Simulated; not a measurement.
# SN2COH6, PBE0: a self-consistent calculation at fixed positions

Program: an electronic-structure code (development build), plane waves with its own PAW datasets. The system is an isolated atom, molecule or cluster in a periodic box.

## Input

Lengths are in Å, energies in eV and positions fractional. Keys for the starting density, mixing and convergence are left out.

```yaml
crystal:
  lattice:
    - [16.906097, 0.0, 0.0]
    - [0.0, 14.169903, 0.0]
    - [0.0, 0.0, 14.332901]
  atoms:
    - { symbol: S, position: [0.524045849, 0.582799393, 0.458049374] }
    - { symbol: "N", position: [0.610782604, 0.524324488, 0.462030343] }
    - { symbol: C, position: [0.465566211, 0.499221257, 0.511691196] }
    - { symbol: "N", position: [0.377517674, 0.529212747, 0.497934934] }
    - { symbol: O, position: [0.358531902, 0.488030593, 0.413798223] }
    - { symbol: H, position: [0.602286848, 0.46052542, 0.430828053] }
    - { symbol: H, position: [0.650321892, 0.552557099, 0.41245606] }
    - { symbol: H, position: [0.47235292, 0.49818718, 0.58754394] }
    - { symbol: H, position: [0.474513089, 0.427288778, 0.486459271] }
    - { symbol: H, position: [0.349678108, 0.483797284, 0.542022619] }
    - { symbol: H, position: [0.354201687, 0.417200607, 0.415536785] }
kpoints:
  mp_grid: { grid: [1, 1, 1], shift: [0, 0, 0] }
magnetization:
  spin_polarized: false
scf:
  occupations: { method: fermi_dirac }
hamiltonian:
  pseudopotentials: { kind: paw }
  xc: pbe0
basis:
  ecutwfc: 420
```

## Result

- Free energy: -2581.6907 eV per cell, -234.6992 eV per atom (its zero depends on the PAW datasets)
- Valence electrons: 32
- k-points at the start of the run: 1
- Spin: not polarised

Electrons near each atom are the smooth valence density's integral over a sphere (radii in Å: S 1.32, N 1.02, C 1.06, O 0.95, H 0.66). The spheres may overlap, only waves up to 11 Å⁻¹ are summed, and the values aren't ionic charges.

| Atom | Electrons |
|---|---|
| S 1 | 6.02 |
| N 2 | 5.40 |
| C 3 | 4.58 |
| N 4 | 5.47 |
| O 5 | 5.99 |
| H 6 | 0.97 |
| H 7 | 0.90 |
| H 8 | 0.89 |
| H 9 | 0.89 |
| H 10 | 0.99 |
| H 11 | 0.97 |

Long-wave Fourier components of the smooth valence density, as its integral over the cell times exp(-iG·r), in electrons:

| h k l | d, Å | Re | Im |
|---|---|---|---|
| 1 0 0 | 16.906 | -25.2 | -5.38 |
| 0 0 1 | 14.333 | -29.5 | -6.23 |
| 0 1 0 | 14.170 | -30.0 | 3.41 |
| 1 0 1 | 10.933 | 22.3 | 9.10 |
| 1 0 -1 | 10.933 | 24.4 | 0.36 |
| 1 1 0 | 10.860 | 22.4 | 2.22 |
| 1 -1 0 | 10.860 | 24.6 | 8.43 |
| 0 1 1 | 10.077 | 28.2 | 2.55 |
| 0 1 -1 | 10.077 | 27.1 | -9.05 |
| 1 1 1 | 8.656 | -20.4 | -5.20 |
| 1 1 -1 | 8.656 | -21.3 | 1.71 |
| 1 -1 1 | 8.656 | -21.1 | -12.2 |
| 1 -1 -1 | 8.656 | -24.3 | -3.04 |
| 2 0 0 | 8.453 | 9.59 | 6.25 |

This state isn't known to be the ground state.
